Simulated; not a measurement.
# C4OBH11, PBE: a self-consistent calculation at fixed positions

Program: an electronic-structure code (development build), plane waves with its own PAW datasets. The system is an isolated atom, molecule or cluster in a periodic box.

## Input

Lengths are in Å, energies in eV and positions fractional. Keys for the starting density, mixing and convergence are left out.

```yaml
crystal:
  lattice:
    - [15.642954, 0.0, 0.0]
    - [0.0, 15.402577, 0.0]
    - [0.0, 0.0, 15.571825]
  atoms:
    - { symbol: C, position: [0.476861835, 0.508800065, 0.488005933] }
    - { symbol: C, position: [0.406711595, 0.501880024, 0.419436213] }
    - { symbol: O, position: [0.521333879, 0.431257941, 0.50238669] }
    - { symbol: C, position: [0.597438415, 0.437046024, 0.542943424] }
    - { symbol: C, position: [0.539939678, 0.581156982, 0.453849151] }
    - { symbol: B, position: [0.433830496, 0.545609053, 0.5752959] }
    - { symbol: H, position: [0.385441987, 0.566181612, 0.404756655] }
    - { symbol: H, position: [0.359257196, 0.469001287, 0.443752047] }
    - { symbol: H, position: [0.429321245, 0.476417351, 0.360898208] }
    - { symbol: H, position: [0.640742804, 0.465552265, 0.506992499] }
    - { symbol: H, position: [0.581731929, 0.468666194, 0.604829773] }
    - { symbol: H, position: [0.616337129, 0.36486387, 0.556337305] }
    - { symbol: H, position: [0.580374335, 0.563342629, 0.402026758] }
    - { symbol: H, position: [0.511973302, 0.63513613, 0.43133266] }
    - { symbol: H, position: [0.578957041, 0.603422158, 0.507205949] }
    - { symbol: H, position: [0.454417617, 0.505184488, 0.639101792] }
    - { symbol: H, position: [0.389102567, 0.592820625, 0.573186518] }
kpoints:
  mp_grid: { grid: [1, 1, 1], shift: [0.0, 0.0, 0.0] }
magnetization:
  spin_polarized: false
scf:
  occupations: { method: fixed }
  lower_state_search: "off"
hamiltonian:
  pseudopotentials: { kind: paw }
  xc: pbe
basis:
  ecutwfc: 420
```

## Result

- Free energy: -1899.8226 eV per cell, -111.7543 eV per atom (its zero depends on the PAW datasets)
- Valence electrons: 36
- k-points at the start of the run: 1
- Spin: not polarised

Electrons near each atom are the smooth valence density's integral over a sphere (radii in Å: C 1.06, O 0.95, B 1.15, H 0.66). The spheres may overlap, only waves up to 11 Å⁻¹ are summed, and the values aren't ionic charges.

| Atom | Electrons |
|---|---|
| C 1 | 4.74 |
| C 2 | 4.83 |
| O 3 | 6.08 |
| C 4 | 4.99 |
| C 5 | 4.72 |
| B 6 | 3.44 |
| H 7 | 0.90 |
| H 8 | 1.04 |
| H 9 | 0.92 |
| H 10 | 1.04 |
| H 11 | 0.87 |
| H 12 | 0.80 |
| H 13 | 0.91 |
| H 14 | 1.00 |
| H 15 | 0.89 |
| H 16 | 0.78 |
| H 17 | 0.96 |

Long-wave Fourier components of the smooth valence density, as its integral over the cell times exp(-iG·r), in electrons:

| h k l | d, Å | Re | Im |
|---|---|---|---|
| 1 0 0 | 15.643 | -31.6 | 0.26 |
| 0 0 1 | 15.572 | -32.6 | -1.24 |
| 0 1 0 | 15.403 | -32.6 | 0.12 |
| 1 0 1 | 11.036 | 27.1 | 0.31 |
| 1 0 -1 | 11.036 | 30.3 | -1.89 |
| 1 1 0 | 10.975 | 30.3 | -0.01 |
| 1 -1 0 | 10.975 | 26.9 | 0.53 |
| 0 1 1 | 10.951 | 30.7 | 1.32 |
| 0 1 -1 | 10.951 | 28.2 | -1.06 |
| 1 1 1 | 8.971 | -27.1 | 0.24 |
| 1 1 -1 | 8.971 | -27.9 | 0.37 |
| 1 -1 1 | 8.971 | -21.7 | -1.71 |
| 1 -1 -1 | 8.971 | -27.0 | 2.20 |
| 2 0 0 | 7.822 | 20.7 | -0.64 |

This state isn't known to be the ground state.
